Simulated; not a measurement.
# Cr2N4H2, r2SCAN: a self-consistent calculation at fixed positions

Program: an electronic-structure code (development build), plane waves with its own PAW datasets. The cell is a known structure type with other elements put in, at an estimated volume. It was generated, and needn't be a real material.

## Input

Lengths are in Å, energies in eV and positions fractional. Keys for the starting density, mixing and convergence are left out.

```yaml
crystal:
  lattice:
    - [4.97971062, 0.0, 0.0]
    - [0.0, 4.40096521, 0.0]
    - [0.0, 0.0, 3.02809536]
  atoms:
    - { symbol: Cr, position: [0.0, 0.256, 0.0] }
    - { symbol: Cr, position: [0.5, 0.744, 0.5] }
    - { symbol: "N", position: [0.364, 0.469, 0.0] }
    - { symbol: "N", position: [0.864, 0.531, 0.5] }
    - { symbol: "N", position: [0.667, 0.003, 0.0] }
    - { symbol: "N", position: [0.167, 0.997, 0.5] }
    - { symbol: H, position: [0.5275, 0.211, 0.0] }
    - { symbol: H, position: [0.0275, 0.789, 0.5] }
kpoints:
  mp_grid: { grid: [4, 4, 6], shift: [0.5, 0.0, 0.0] }
magnetization:
  spin_polarized: false
scf:
  occupations: { method: fermi_dirac, width: 0.072 }
  lower_state_search: "off"
hamiltonian:
  pseudopotentials: { kind: paw }
  xc: r2scan
basis:
  ecutwfc: 500
```

## Result

- Free energy: -8334.5262 eV per cell, -1041.8158 eV per atom (its zero depends on the PAW datasets)
- Energy extrapolated to zero smearing: -8334.4506 eV per cell
- Valence electrons: 50
- k-points at the start of the run: 24
- Spin: not polarised

Electrons near each atom are the smooth valence density's integral over a sphere (radii in Å: Cr 1.40, N 1.02, H 0.66). The spheres may overlap, only waves up to 11 Å⁻¹ are summed, and the values aren't ionic charges.

| Atom | Electrons |
|---|---|
| Cr 1 | 13.85 |
| Cr 2 | 13.85 |
| N 3 | 4.79 |
| N 4 | 4.79 |
| N 5 | 4.95 |
| N 6 | 4.95 |
| H 7 | 0.83 |
| H 8 | 0.83 |

Long-wave Fourier components of the smooth valence density, as its integral over the cell times exp(-iG·r), in electrons:

| h k l | d, Å | Re | Im |
|---|---|---|---|
| 0 1 0 | 4.401 | -0.32 | 0.00 |
| 1 1 0 | 3.298 | -0.74 | -17.3 |
| 1 -1 0 | 3.298 | 0.74 | 17.3 |
| 1 0 1 | 2.587 | 8.89 | 0.86 |
| 1 0 -1 | 2.587 | 8.89 | 0.86 |
| 0 1 1 | 2.495 | 0.00 | -18.2 |
| 0 1 -1 | 2.495 | 0.00 | -18.2 |
| 2 0 0 | 2.490 | 13.2 | 0.36 |
| 1 1 1 | 2.230 | -0.08 | 7.88 |
| 1 1 -1 | 2.230 | -0.08 | 7.88 |
| 1 -1 1 | 2.230 | -0.08 | 7.88 |
| 1 -1 -1 | 2.230 | -0.08 | 7.88 |
| 0 2 0 | 2.200 | -5.74 | 0.00 |
| 2 1 0 | 2.167 | -2.11 | -8.61 |

This state isn't known to be the ground state.
